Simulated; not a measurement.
# Sm2Pd2K2O6, a composed functional: a self-consistent calculation at fixed positions

Program: an electronic-structure code (development build), plane waves with its own PAW datasets. The cell is strained, with displaced atoms. It was generated, and needn't be a real material.

## Input

Lengths are in Å, energies in eV and positions fractional. Keys for the starting density, mixing and convergence are left out.

```yaml
crystal:
  lattice:
    - [-0.03888, 3.990128, -0.023315]
    - [6.636717, -2.059902, 0.025738]
    - [1.864235, 0.023728, -7.176604]
  atoms:
    - { symbol: Sm, position: [0.602433, 0.24885, 0.931809] }
    - { symbol: Sm, position: [0.351459, 0.710387, 0.101557] }
    - { symbol: Pd, position: [0.948615, 0.996378, 0.195522] }
    - { symbol: Pd, position: [0.959501, 0.992848, 0.7468] }
    - { symbol: K, position: [0.297154, 0.701669, 0.571277] }
    - { symbol: K, position: [0.682449, 0.331361, 0.423526] }
    - { symbol: O, position: [0.822386, 0.645635, 0.850271] }
    - { symbol: O, position: [0.187842, 0.271724, 0.185944] }
    - { symbol: O, position: [0.474877, 0.023981, 0.777488] }
    - { symbol: O, position: [0.467491, 0.988563, 0.196236] }
    - { symbol: O, position: [0.149745, 0.299111, 0.74766] }
    - { symbol: O, position: [0.839085, 0.678081, 0.323082] }
kpoints:
  mp_grid: { grid: [5, 3, 3], shift: [0.0, 0.5, 0.0] }
magnetization:
  spin_polarized: false
scf:
  occupations: { method: fermi_dirac }
  lower_state_search: "off"
hamiltonian:
  pseudopotentials: { kind: paw }
  xc:
    exchange: { pbe: { weight: 1.0, kappa: 1.184, mu: 0.1648 } }
    correlation: pbe
basis:
  ecutwfc: 420
```

## Result

- Free energy: -36668.2318 eV per cell, -3055.6860 eV per atom (its zero depends on the PAW datasets)
- Energy extrapolated to zero smearing: -36667.4561 eV per cell
- Valence electrons: 122
- k-points at the start of the run: 23
- Spin: not polarised

Electrons near each atom are the smooth valence density's integral over a sphere (radii in Å: Sm 1.40, Pd 1.40, K 1.40, O 0.95). The spheres may overlap, only waves up to 11 Å⁻¹ are summed, and the values aren't ionic charges.

| Atom | Electrons |
|---|---|
| Sm 1 | 13.89 |
| Sm 2 | 13.74 |
| Pd 3 | 18.02 |
| Pd 4 | 17.49 |
| K 5 | 7.91 |
| K 6 | 7.98 |
| O 7 | 5.49 |
| O 8 | 5.65 |
| O 9 | 5.70 |
| O 10 | 5.79 |
| O 11 | 5.59 |
| O 12 | 5.61 |

Long-wave Fourier components of the smooth valence density, as its integral over the cell times exp(-iG·r), in electrons:

| h k l | d, Å | Re | Im |
|---|---|---|---|
| 0 0 1 | 7.180 | 20.9 | -1.52 |
| 0 1 0 | 6.407 | 25.8 | -0.54 |
| 0 1 1 | 5.512 | 17.9 | -1.84 |
| 0 1 -1 | 4.279 | 0.60 | -5.40 |
| 1 -1 0 | 3.833 | 7.09 | 0.66 |
| 1 0 0 | 3.786 | 6.88 | 3.61 |
| 0 0 2 | 3.590 | -27.8 | -7.00 |
| 0 1 2 | 3.530 | -15.2 | -12.1 |
| 1 -1 -1 | 3.474 | -4.02 | 0.92 |
| 1 0 1 | 3.472 | -7.99 | 1.13 |
| 1 -1 1 | 3.296 | 4.02 | 1.26 |
| 0 2 1 | 3.242 | -2.21 | -2.22 |
| 1 0 -1 | 3.237 | -3.85 | -2.60 |
| 0 2 0 | 3.204 | -3.78 | -6.37 |

This state isn't known to be the ground state.
